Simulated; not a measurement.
# Sr2Cu3Se2O2, a composed functional: a self-consistent calculation at fixed positions

Program: an electronic-structure code (development build), plane waves with its own PAW datasets. The cell is a known structure type with other elements put in, at an estimated volume. It was generated, and needn't be a real material.

## Input

Lengths are in Å, energies in eV and positions fractional. Keys for the starting density, mixing and convergence are left out.

```yaml
crystal:
  lattice:
    - [0.0, 3.998204, 0.0]
    - [3.998204, 0.0, 0.0]
    - [1.999102, 1.999102, -9.290469]
  atoms:
    - { symbol: Sr, position: [0.5921, 0.5921, 0.8158] }
    - { symbol: Sr, position: [0.4079, 0.4079, 0.1842] }
    - { symbol: Cu, position: [0.0, 0.0, 0.0] }
    - { symbol: Se, position: [0.171, 0.171, 0.658] }
    - { symbol: Se, position: [0.829, 0.829, 0.342] }
    - { symbol: Cu, position: [0.25, 0.75, 0.5] }
    - { symbol: Cu, position: [0.75, 0.25, 0.5] }
    - { symbol: O, position: [0.0, 0.5, 0.0] }
    - { symbol: O, position: [0.5, 0.0, 0.0] }
kpoints:
  mp_grid: { grid: [5, 5, 2], shift: [0.5, 0.5, 0.5] }
magnetization:
  spin_polarized: false
scf:
  occupations: { method: fermi_dirac }
  lower_state_search: "off"
hamiltonian:
  pseudopotentials: { kind: paw }
  xc: { exchange: r2scan, correlation: pbe }
basis:
  ecutwfc: 500
```

## Result

- Free energy: -39102.0986 eV per cell, -4344.6776 eV per atom (its zero depends on the PAW datasets)
- Energy extrapolated to zero smearing: -39102.0640 eV per cell
- Valence electrons: 121
- k-points at the start of the run: 15
- Spin: not polarised

Electrons near each atom are the smooth valence density's integral over a sphere (radii in Å: Sr 1.40, Cu 1.40, Se 1.40, O 0.95). The spheres may overlap, only waves up to 11 Å⁻¹ are summed, and the values aren't ionic charges.

| Atom | Electrons |
|---|---|
| Sr 1 | 8.11 |
| Sr 2 | 8.11 |
| Cu 3 | 18.83 |
| Se 4 | 15.26 |
| Se 5 | 15.26 |
| Cu 6 | 18.55 |
| Cu 7 | 18.55 |
| O 8 | 5.71 |
| O 9 | 5.71 |

Long-wave Fourier components of the smooth valence density, as its integral over the cell times exp(-iG·r), in electrons:

| h k l | d, Å | Re | Im |
|---|---|---|---|
| 0 0 1 | 9.290 | -16.1 | 0.00 |
| 0 0 2 | 4.645 | 41.2 | 0.00 |
| 0 1 0 | 3.909 | 17.9 | 0.00 |
| 0 1 1 | 3.909 | 17.9 | 0.00 |
| 1 0 0 | 3.909 | 17.9 | 0.00 |
| 1 0 1 | 3.909 | 17.9 | 0.00 |
| 0 1 2 | 3.359 | -6.47 | 0.00 |
| 0 1 -1 | 3.359 | -6.47 | 0.00 |
| 1 0 2 | 3.359 | -6.47 | 0.00 |
| 1 0 -1 | 3.359 | -6.47 | 0.00 |
| 0 0 3 | 3.097 | 7.29 | 0.00 |
| 1 1 1 | 2.827 | 6.53 | 0.00 |
| 1 -1 0 | 2.827 | 6.53 | 0.00 |
| 0 1 3 | 2.722 | 34.2 | 0.00 |

This state isn't known to be the ground state.
